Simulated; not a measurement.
# LaFeGe3, r2SCAN: a self-consistent calculation at fixed positions

Program: an electronic-structure code (development build), plane waves with its own PAW datasets. The cell matches entry 2204979 of the Crystallography Open Database, at 1.007 times its volume per atom.

## Input

Lengths are in Å, energies in eV and positions fractional. Keys for the starting density, mixing and convergence are left out.

```yaml
crystal:
  lattice:
    - [0.0, 4.376416, 0.0]
    - [4.376416, 0.0, 0.0]
    - [2.188208, 2.188208, -4.998195]
  atoms:
    - { symbol: La, position: [0.0, 0.0, 0.0] }
    - { symbol: Fe, position: [0.6636, 0.6636, 0.6728] }
    - { symbol: Ge, position: [0.43307, 0.43307, 0.13386] }
    - { symbol: Ge, position: [0.75686, 0.25686, 0.48628] }
    - { symbol: Ge, position: [0.25686, 0.75686, 0.48628] }
kpoints:
  mp_grid: { grid: [5, 5, 4], shift: [0.5, 0.5, 0.5] }
magnetization:
  spin_polarized: false
scf:
  occupations: { method: fermi_dirac }
  lower_state_search: "off"
hamiltonian:
  pseudopotentials: { kind: paw }
  xc: r2scan
basis:
  ecutwfc: 500
```

## Result

- Free energy: -23661.4176 eV per cell, -4732.2835 eV per atom (its zero depends on the PAW datasets)
- Energy extrapolated to zero smearing: -23661.3741 eV per cell
- Valence electrons: 69
- k-points at the start of the run: 30
- Spin: not polarised

Electrons near each atom are the smooth valence density's integral over a sphere (radii in Å: La 1.40, Fe 1.40, Ge 1.40). The spheres may overlap, only waves up to 11 Å⁻¹ are summed, and the values aren't ionic charges.

| Atom | Electrons |
|---|---|
| La 1 | 8.26 |
| Fe 2 | 16.07 |
| Ge 3 | 13.01 |
| Ge 4 | 13.00 |
| Ge 5 | 13.00 |

Long-wave Fourier components of the smooth valence density, as its integral over the cell times exp(-iG·r), in electrons:

| h k l | d, Å | Re | Im |
|---|---|---|---|
| 0 0 1 | 4.998 | -15.1 | 1.47 |
| 0 1 0 | 4.009 | -11.1 | 6.81 |
| 0 1 1 | 4.009 | -11.1 | -6.81 |
| 1 0 0 | 4.009 | -11.1 | 6.81 |
| 1 0 1 | 4.009 | -11.1 | -6.81 |
| 1 1 1 | 3.095 | 5.99 | 0.00 |
| 1 -1 0 | 3.095 | 5.99 | 0.00 |
| 0 1 2 | 2.651 | 11.0 | 7.96 |
| 0 1 -1 | 2.651 | 11.0 | -7.96 |
| 1 0 2 | 2.651 | 11.0 | 7.96 |
| 1 0 -1 | 2.651 | 11.0 | -7.96 |
| 1 1 0 | 2.631 | 21.9 | -4.21 |
| 1 1 2 | 2.631 | 21.9 | 4.21 |
| 1 -1 1 | 2.631 | 21.9 | 4.21 |

This state isn't known to be the ground state.
